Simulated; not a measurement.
# Pr2As4Ti2, r2SCAN +U: a self-consistent calculation at fixed positions

Program: an electronic-structure code (development build), plane waves with its own PAW datasets. The cell is a known structure type with other elements put in, at an estimated volume. It was generated, and needn't be a real material.

## Input

Lengths are in Å, energies in eV and positions fractional. Keys for the starting density, mixing and convergence are left out.

```yaml
crystal:
  lattice:
    - [3.956643, 0.0, 0.0]
    - [0.0, 3.956643, 0.0]
    - [0.0, 0.0, 10.038416]
  atoms:
    - { symbol: Pr, position: [0.25, 0.25, 0.23632], spin: 2.0 }
    - { symbol: Pr, position: [0.75, 0.75, 0.76368], spin: 2.0 }
    - { symbol: As, position: [0.75, 0.25, 0.0] }
    - { symbol: As, position: [0.25, 0.75, 0.0] }
    - { symbol: As, position: [0.75, 0.75, 0.33565] }
    - { symbol: As, position: [0.25, 0.25, 0.66435] }
    - { symbol: Ti, position: [0.75, 0.25, 0.5], spin: -1.0 }
    - { symbol: Ti, position: [0.25, 0.75, 0.5], spin: -1.0 }
kpoints:
  mp_grid: { grid: [5, 5, 2], shift: [0.0, 0.0, 0.5] }
magnetization:
  spin_polarized: true
scf:
  occupations: { method: gaussian, width: 0.0161 }
hamiltonian:
  pseudopotentials: { kind: paw }
  xc: r2scan
  hubbard:
    sites:
      - { species: Pr, l: f, u_eff: 5.41 }
      - { species: Ti, l: d, u_eff: 2.92 }
    projectors: all-electron-ortho-atomic
basis:
  ecutwfc: 500
```

## Result

- Free energy: -38366.6229 eV per cell, -4795.8279 eV per atom (its zero depends on the PAW datasets)
- Energy extrapolated to zero smearing: -38366.6229 eV per cell
- Valence electrons: 110
- k-points at the start of the run: 25 (the crystal's symmetry wasn't imposed)
- Spin: collinear
- Total spin moment of the cell: about 1.7 μB

Electrons near each atom are the smooth valence density's integral over a sphere (radii in Å: Pr 1.40, As 1.40, Ti 1.40). The spheres may overlap, only waves up to 11 Å⁻¹ are summed, and the values aren't ionic charges. The spin moments are the program's own, from other spheres that don't overlap.

| Atom | Electrons | Spin moment, μB |
|---|---|---|
| Pr 1 | 10.48 | 2.03 |
| Pr 2 | 10.48 | 2.03 |
| As 3 | 14.05 | 0.02 |
| As 4 | 14.05 | 0.02 |
| As 5 | 14.55 | 0.04 |
| As 6 | 14.55 | 0.04 |
| Ti 7 | 11.15 | -1.04 |
| Ti 8 | 11.15 | -1.04 |

Long-wave Fourier components of the smooth valence density, as its integral over the cell times exp(-iG·r), in electrons:

| h k l | d, Å | Re | Im |
|---|---|---|---|
| 0 0 1 | 10.038 | -6.65 | 0.00 |
| 0 0 2 | 5.019 | 14.8 | 0.00 |
| 0 1 1 | 3.681 | 5.29 | 0.00 |
| 0 1 -1 | 3.681 | -5.29 | 0.00 |
| 1 0 1 | 3.681 | 5.27 | 0.00 |
| 1 0 -1 | 3.681 | -5.27 | 0.00 |
| 0 0 3 | 3.346 | 23.9 | 0.00 |
| 0 1 2 | 3.107 | -20.2 | 0.00 |
| 0 1 -2 | 3.107 | 20.2 | 0.00 |
| 1 0 2 | 3.107 | -20.2 | 0.00 |
| 1 0 -2 | 3.107 | 20.2 | 0.00 |
| 1 1 0 | 2.798 | 3.57 | 0.00 |
| 1 -1 0 | 2.798 | -3.57 | 0.00 |
| 1 1 1 | 2.695 | 14.3 | 0.00 |

This state isn't known to be the ground state. An open f shell has many self-consistent states, and a run often ends in a higher one.
